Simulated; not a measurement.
# C5Er2, r2SCAN: a self-consistent calculation at fixed positions

Program: an electronic-structure code (development build), plane waves with its own PAW datasets. The cell is a known structure type with other elements put in, then strained and with its atoms displaced. It was generated, and needn't be a real material.

## Input

Lengths are in Å, energies in eV and positions fractional. Keys for the starting density, mixing and convergence are left out.

```yaml
crystal:
  lattice:
    - [0.067104, 3.152936, 0.035634]
    - [5.505939, -1.459258, 0.003307]
    - [1.94173, -0.015079, -4.898101]
  atoms:
    - { symbol: C, position: [0.144386, 0.30982, 0.667337] }
    - { symbol: C, position: [0.837873, 0.704924, 0.319122] }
    - { symbol: C, position: [0.005958, 0.999986, 0.004377] }
    - { symbol: Er, position: [0.372153, 0.788733, 0.824841] }
    - { symbol: Er, position: [0.607496, 0.217608, 0.185824] }
    - { symbol: C, position: [0.749757, 0.500636, 0.749337] }
    - { symbol: C, position: [0.252728, 0.496499, 0.261352] }
kpoints:
  mp_grid: { grid: [6, 4, 4], shift: [0.5, 0.0, 0.5] }
magnetization:
  spin_polarized: false
scf:
  occupations: { method: fermi_dirac }
  lower_state_search: standard
hamiltonian:
  pseudopotentials: { kind: paw }
  xc: r2scan
basis:
  ecutwfc: 500
```

## Result

- Free energy: -25440.7758 eV per cell, -3634.3965 eV per atom (its zero depends on the PAW datasets)
- Energy extrapolated to zero smearing: -25440.4685 eV per cell
- Valence electrons: 64
- k-points at the start of the run: 48
- Spin: not polarised

Electrons near each atom are the smooth valence density's integral over a sphere (radii in Å: C 1.06, Er 1.40). The spheres may overlap, only waves up to 11 Å⁻¹ are summed, and the values aren't ionic charges.

| Atom | Electrons |
|---|---|
| C 1 | 3.31 |
| C 2 | 3.32 |
| C 3 | 3.75 |
| Er 4 | 20.35 |
| Er 5 | 20.36 |
| C 6 | 3.57 |
| C 7 | 3.61 |

Long-wave Fourier components of the smooth valence density, as its integral over the cell times exp(-iG·r), in electrons:

| h k l | d, Å | Re | Im |
|---|---|---|---|
| 0 1 0 | 5.153 | 2.80 | -0.13 |
| 0 0 1 | 4.904 | 15.9 | -0.73 |
| 0 1 1 | 4.458 | -18.6 | 1.38 |
| 1 0 0 | 3.054 | -16.7 | -1.34 |
| 0 1 -1 | 3.041 | 28.4 | 0.72 |
| 1 -1 0 | 2.973 | -18.5 | -1.82 |
| 0 2 1 | 2.728 | -19.3 | 1.52 |
| 1 0 1 | 2.699 | 7.75 | 0.43 |
| 1 -1 -1 | 2.699 | 4.14 | 0.54 |
| 0 1 2 | 2.616 | -19.8 | 1.64 |
| 0 2 0 | 2.576 | -20.6 | 1.26 |
| 1 0 -1 | 2.497 | -21.2 | -2.27 |
| 0 0 2 | 2.452 | -19.7 | 1.05 |
| 1 -1 1 | 2.411 | -19.3 | -1.82 |

This state isn't known to be the ground state.
